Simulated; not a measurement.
# S8Pd2Fe2Rb2, r2SCAN: a self-consistent calculation at fixed positions

Program: an electronic-structure code (development build), plane waves with its own PAW datasets. The cell is disordered. It was generated, and needn't be a real material.

## Input

Lengths are in Å, energies in eV and positions fractional. Keys for the starting density, mixing and convergence are left out.

```yaml
crystal:
  lattice:
    - [6.888647, -1.108758, -0.520422]
    - [-0.483198, 7.488626, 1.597016]
    - [-0.039443, -0.594748, 7.394234]
  atoms:
    - { symbol: S, position: [0.788846, 0.285233, 0.989773] }
    - { symbol: S, position: [0.347515, 0.632349, 0.660994] }
    - { symbol: S, position: [0.423172, 0.334283, 0.273201] }
    - { symbol: S, position: [0.46787, 0.996312, 0.906184] }
    - { symbol: S, position: [0.507859, 0.264986, 0.650499] }
    - { symbol: S, position: [0.748621, 0.55221, 0.32095] }
    - { symbol: S, position: [0.10876, 0.71938, 0.395887] }
    - { symbol: S, position: [0.323405, 0.005095, 0.218607] }
    - { symbol: Pd, position: [0.831092, 0.555161, 0.690667] }
    - { symbol: Pd, position: [0.11277, 0.275402, 0.688695] }
    - { symbol: Fe, position: [0.363423, 0.672021, 0.12972] }
    - { symbol: Fe, position: [0.043108, 0.373652, 0.285451] }
    - { symbol: Rb, position: [0.907762, 0.883056, 0.995937] }
    - { symbol: Rb, position: [0.715553, 0.972188, 0.47502] }
kpoints:
  mp_grid: { grid: [3, 3, 3], shift: [0.5, 0.0, 0.5] }
magnetization:
  spin_polarized: false
scf:
  occupations: { method: cold, width: 0.1772 }
  lower_state_search: "off"
hamiltonian:
  pseudopotentials: { kind: paw }
  xc: r2scan
basis:
  ecutwfc: 500
```

## Result

- Free energy: -36733.5919 eV per cell, -2623.8280 eV per atom (its zero depends on the PAW datasets)
- Energy extrapolated to zero smearing: -36733.5890 eV per cell
- Valence electrons: 134
- k-points at the start of the run: 14
- Spin: not polarised

Electrons near each atom are the smooth valence density's integral over a sphere (radii in Å: S 1.32, Pd 1.40, Fe 1.40, Rb 1.40). The spheres may overlap, only waves up to 11 Å⁻¹ are summed, and the values aren't ionic charges.

| Atom | Electrons |
|---|---|
| S 1 | 4.99 |
| S 2 | 4.93 |
| S 3 | 5.00 |
| S 4 | 4.97 |
| S 5 | 4.93 |
| S 6 | 5.06 |
| S 7 | 5.01 |
| S 8 | 5.05 |
| Pd 9 | 16.90 |
| Pd 10 | 16.89 |
| Fe 11 | 14.83 |
| Fe 12 | 14.88 |
| Rb 13 | 7.47 |
| Rb 14 | 7.46 |

Long-wave Fourier components of the smooth valence density, as its integral over the cell times exp(-iG·r), in electrons:

| h k l | d, Å | Re | Im |
|---|---|---|---|
| 0 1 0 | 7.411 | -26.1 | -6.15 |
| 0 0 1 | 7.350 | -7.59 | -1.71 |
| 1 0 0 | 6.801 | 14.9 | -5.23 |
| 1 -1 0 | 5.692 | -10.3 | 14.4 |
| 0 1 1 | 5.556 | 20.9 | 10.0 |
| 1 0 -1 | 5.089 | 3.58 | -12.1 |
| 0 1 -1 | 4.937 | 1.05 | 11.0 |
| 1 0 1 | 4.900 | -24.2 | 2.20 |
| 1 -1 -1 | 4.793 | -16.6 | -8.12 |
| 1 1 0 | 4.527 | -18.4 | -15.5 |
| 1 -1 1 | 4.256 | 9.09 | 13.3 |
| 1 1 1 | 3.937 | 24.8 | -14.4 |
| 1 1 -1 | 3.777 | 13.4 | 13.6 |
| 0 2 0 | 3.705 | -6.20 | 3.16 |

This state isn't known to be the ground state.
